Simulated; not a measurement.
# Si2AuHg3, a composed functional: a self-consistent calculation at fixed positions

Program: an electronic-structure code (development build), plane waves with its own PAW datasets. The cell is a crystal's, with a point defect. It was generated, and needn't be a real material.

## Input

Lengths are in Å, energies in eV and positions fractional. Keys for the starting density, mixing and convergence are left out.

```yaml
crystal:
  lattice:
    - [-2.253308, 3.629166, 3.941601]
    - [4.560967, 0.013112, 0.019399]
    - [2.274252, 3.665633, -3.963262]
  atoms:
    - { symbol: Si, position: [0.662033, 0.354355, 0.979377] }
    - { symbol: Si, position: [0.023474, 0.347614, 0.360932] }
    - { symbol: Au, position: [0.224004, 0.012559, 0.215016] }
    - { symbol: Hg, position: [0.779544, 0.01068, 0.761112] }
    - { symbol: Hg, position: [0.640028, 0.60989, 0.380346] }
    - { symbol: Hg, position: [0.200582, 0.72152, 0.796526] }
kpoints:
  mp_grid: { grid: [4, 5, 4], shift: [0.0, 0.0, 0.5] }
magnetization:
  spin_polarized: false
scf:
  occupations: { method: fermi_dirac }
  lower_state_search: "off"
hamiltonian:
  pseudopotentials: { kind: paw }
  xc:
    exchange: { pbe: { weight: 1.0, kappa: 0.565, mu: 0.1901 } }
    correlation: { pbe: { weight: 1.0, beta: 0.0565 } }
basis:
  ecutwfc: 420
```

## Result

- Free energy: -55649.6090 eV per cell, -9274.9348 eV per atom (its zero depends on the PAW datasets)
- Energy extrapolated to zero smearing: -55649.5595 eV per cell
- Valence electrons: 87
- k-points at the start of the run: 40
- Spin: not polarised

Electrons near each atom are the smooth valence density's integral over a sphere (radii in Å: Si 1.40, Au 1.40, Hg 1.40). The spheres may overlap, only waves up to 11 Å⁻¹ are summed, and the values aren't ionic charges.

| Atom | Electrons |
|---|---|
| Si 1 | 3.01 |
| Si 2 | 3.04 |
| Au 3 | 17.76 |
| Hg 4 | 18.67 |
| Hg 5 | 18.52 |
| Hg 6 | 18.50 |

Long-wave Fourier components of the smooth valence density, as its integral over the cell times exp(-iG·r), in electrons:

| h k l | d, Å | Re | Im |
|---|---|---|---|
| 0 0 1 | 5.383 | -1.89 | 4.17 |
| 1 0 0 | 5.351 | 1.34 | -0.48 |
| 0 1 0 | 3.967 | 12.7 | 19.3 |
| 1 0 -1 | 3.962 | 14.1 | -22.8 |
| 1 -1 -1 | 3.938 | 12.5 | 22.1 |
| 0 1 1 | 3.877 | 2.68 | 3.56 |
| 1 -1 0 | 3.857 | 3.53 | -3.71 |
| 1 0 1 | 3.647 | 0.01 | -2.83 |
| 0 1 -1 | 2.778 | 15.3 | -8.01 |
| 1 1 0 | 2.777 | 14.4 | -6.42 |
| 1 -1 -2 | 2.765 | 9.99 | -5.29 |
| 2 -1 -1 | 2.750 | 10.7 | -3.43 |
| 0 0 2 | 2.691 | -28.8 | 15.4 |
| 1 1 1 | 2.688 | -30.1 | 20.4 |

This state isn't known to be the ground state.
